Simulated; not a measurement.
# Na5SeCoO2, PBE: a self-consistent calculation at fixed positions

Program: an electronic-structure code (development build), plane waves with its own PAW datasets. The cell is a known structure type with other elements put in, at an estimated volume. It was generated, and needn't be a real material.

## Input

Lengths are in Å, energies in eV and positions fractional. Keys for the starting density, mixing and convergence are left out.

```yaml
crystal:
  lattice:
    - [4.606421, 0.0, 0.0]
    - [0.0, 4.606421, 0.0]
    - [0.0, 0.0, 8.070779]
  atoms:
    - { symbol: Na, position: [0.0, 0.0, 0.5] }
    - { symbol: Se, position: [0.5, 0.5, 0.5] }
    - { symbol: Na, position: [0.0, 0.5, 0.2558] }
    - { symbol: Na, position: [0.5, 0.0, 0.2558] }
    - { symbol: Na, position: [0.0, 0.5, 0.7442] }
    - { symbol: Na, position: [0.5, 0.0, 0.7442] }
    - { symbol: Co, position: [0.0, 0.0, 0.0] }
    - { symbol: O, position: [0.0, 0.0, 0.2187] }
    - { symbol: O, position: [0.0, 0.0, 0.7813] }
kpoints:
  mp_grid: { grid: [4, 4, 3], shift: [0.5, 0.5, 0.5] }
magnetization:
  spin_polarized: false
scf:
  occupations: { method: fermi_dirac, width: 0.048 }
  lower_state_search: "off"
hamiltonian:
  pseudopotentials: { kind: paw }
  xc: pbe
basis:
  ecutwfc: 420
```

## Result

- Free energy: -19166.0421 eV per cell, -2129.5602 eV per atom (its zero depends on the PAW datasets)
- Energy extrapolated to zero smearing: -19165.9765 eV per cell
- Valence electrons: 90
- k-points at the start of the run: 6
- Spin: not polarised

Electrons near each atom are the smooth valence density's integral over a sphere (radii in Å: Na 1.40, Se 1.40, Co 1.39, O 0.95). The spheres may overlap, only waves up to 11 Å⁻¹ are summed, and the values aren't ionic charges.

| Atom | Electrons |
|---|---|
| Na 1 | 8.41 |
| Se 2 | 15.05 |
| Na 3 | 8.38 |
| Na 4 | 8.38 |
| Na 5 | 8.38 |
| Na 6 | 8.38 |
| Co 7 | 17.33 |
| O 8 | 5.67 |
| O 9 | 5.67 |

Long-wave Fourier components of the smooth valence density, as its integral over the cell times exp(-iG·r), in electrons:

| h k l | d, Å | Re | Im |
|---|---|---|---|
| 0 0 1 | 8.071 | -6.33 | 0.00 |
| 0 1 0 | 4.606 | 19.8 | 0.00 |
| 1 0 0 | 4.606 | 19.8 | 0.00 |
| 0 0 2 | 4.035 | -4.59 | 0.00 |
| 0 1 1 | 4.001 | 21.7 | 0.00 |
| 0 1 -1 | 4.001 | 21.7 | 0.00 |
| 1 0 1 | 4.001 | 21.7 | 0.00 |
| 1 0 -1 | 4.001 | 21.7 | 0.00 |
| 1 1 0 | 3.257 | 13.4 | 0.00 |
| 1 -1 0 | 3.257 | 13.4 | 0.00 |
| 0 1 2 | 3.035 | -0.21 | 0.00 |
| 0 1 -2 | 3.035 | -0.21 | 0.00 |
| 1 0 2 | 3.035 | -0.21 | 0.00 |
| 1 0 -2 | 3.035 | -0.21 | 0.00 |

This state isn't known to be the ground state.
